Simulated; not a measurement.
# Ti2C2F6, r2SCAN: a self-consistent calculation at fixed positions

Program: an electronic-structure code (development build), plane waves with its own PAW datasets. The cell is a known structure type with other elements put in, at an estimated volume. It was generated, and needn't be a real material.

## Input

Lengths are in Å, energies in eV and positions fractional. Keys for the starting density, mixing and convergence are left out.

```yaml
crystal:
  lattice:
    - [4.97364864, 0.0, 0.0]
    - [-2.48682432, 4.30730692, 0.0]
    - [-2.48682432, 1.43576535, 5.29716184]
  atoms:
    - { symbol: Ti, position: [0.0, 0.0, 0.0] }
    - { symbol: Ti, position: [0.5, 0.5, 0.5] }
    - { symbol: C, position: [0.25, 0.75, 0.75] }
    - { symbol: C, position: [0.75, 0.25, 0.25] }
    - { symbol: F, position: [0.9701, 0.4701, 0.75] }
    - { symbol: F, position: [0.5299, 0.75, 0.75] }
    - { symbol: F, position: [0.25, 0.0299, 0.75] }
    - { symbol: F, position: [0.0299, 0.5299, 0.25] }
    - { symbol: F, position: [0.4701, 0.25, 0.25] }
    - { symbol: F, position: [0.75, 0.9701, 0.25] }
kpoints:
  mp_grid: { grid: [4, 4, 4], shift: [0.0, 0.0, 0.0] }
magnetization:
  spin_polarized: false
scf:
  occupations: { method: gaussian, width: 0.0722 }
  lower_state_search: "off"
hamiltonian:
  pseudopotentials: { kind: paw }
  xc: r2scan
basis:
  ecutwfc: 500
```

## Result

- Free energy: -10350.1718 eV per cell, -1035.0172 eV per atom (its zero depends on the PAW datasets)
- Energy extrapolated to zero smearing: -10350.1528 eV per cell
- Valence electrons: 74
- k-points at the start of the run: 13
- Spin: not polarised

Electrons near each atom are the smooth valence density's integral over a sphere (radii in Å: Ti 1.40, C 1.06, F 0.96). The spheres may overlap, only waves up to 11 Å⁻¹ are summed, and the values aren't ionic charges.

| Atom | Electrons |
|---|---|
| Ti 1 | 10.75 |
| Ti 2 | 10.75 |
| C 3 | 5.02 |
| C 4 | 5.02 |
| F 5 | 6.88 |
| F 6 | 6.88 |
| F 7 | 6.88 |
| F 8 | 6.88 |
| F 9 | 6.88 |
| F 10 | 6.88 |

Long-wave Fourier components of the smooth valence density, as its integral over the cell times exp(-iG·r), in electrons:

| h k l | d, Å | Re | Im |
|---|---|---|---|
| 0 1 1 | 3.787 | 4.20 | 0.00 |
| 1 0 -1 | 3.787 | 4.20 | 0.00 |
| 1 -1 0 | 3.787 | 4.20 | 0.00 |
| 0 1 -1 | 2.920 | 24.9 | 0.00 |
| 1 0 1 | 2.920 | 24.9 | 0.00 |
| 1 -1 -2 | 2.920 | 24.9 | 0.00 |
| 0 0 2 | 2.649 | -19.5 | 0.00 |
| 1 1 0 | 2.487 | 3.76 | 0.00 |
| 1 -2 -1 | 2.487 | 3.76 | 0.00 |
| 2 -1 -1 | 2.487 | 3.76 | 0.00 |
| 1 1 1 | 2.251 | 20.7 | 0.00 |
| 1 -2 -2 | 2.251 | -20.7 | 0.00 |
| 1 1 -1 | 2.251 | -20.7 | 0.00 |
| 1 -2 0 | 2.251 | 20.7 | 0.00 |

This state isn't known to be the ground state.
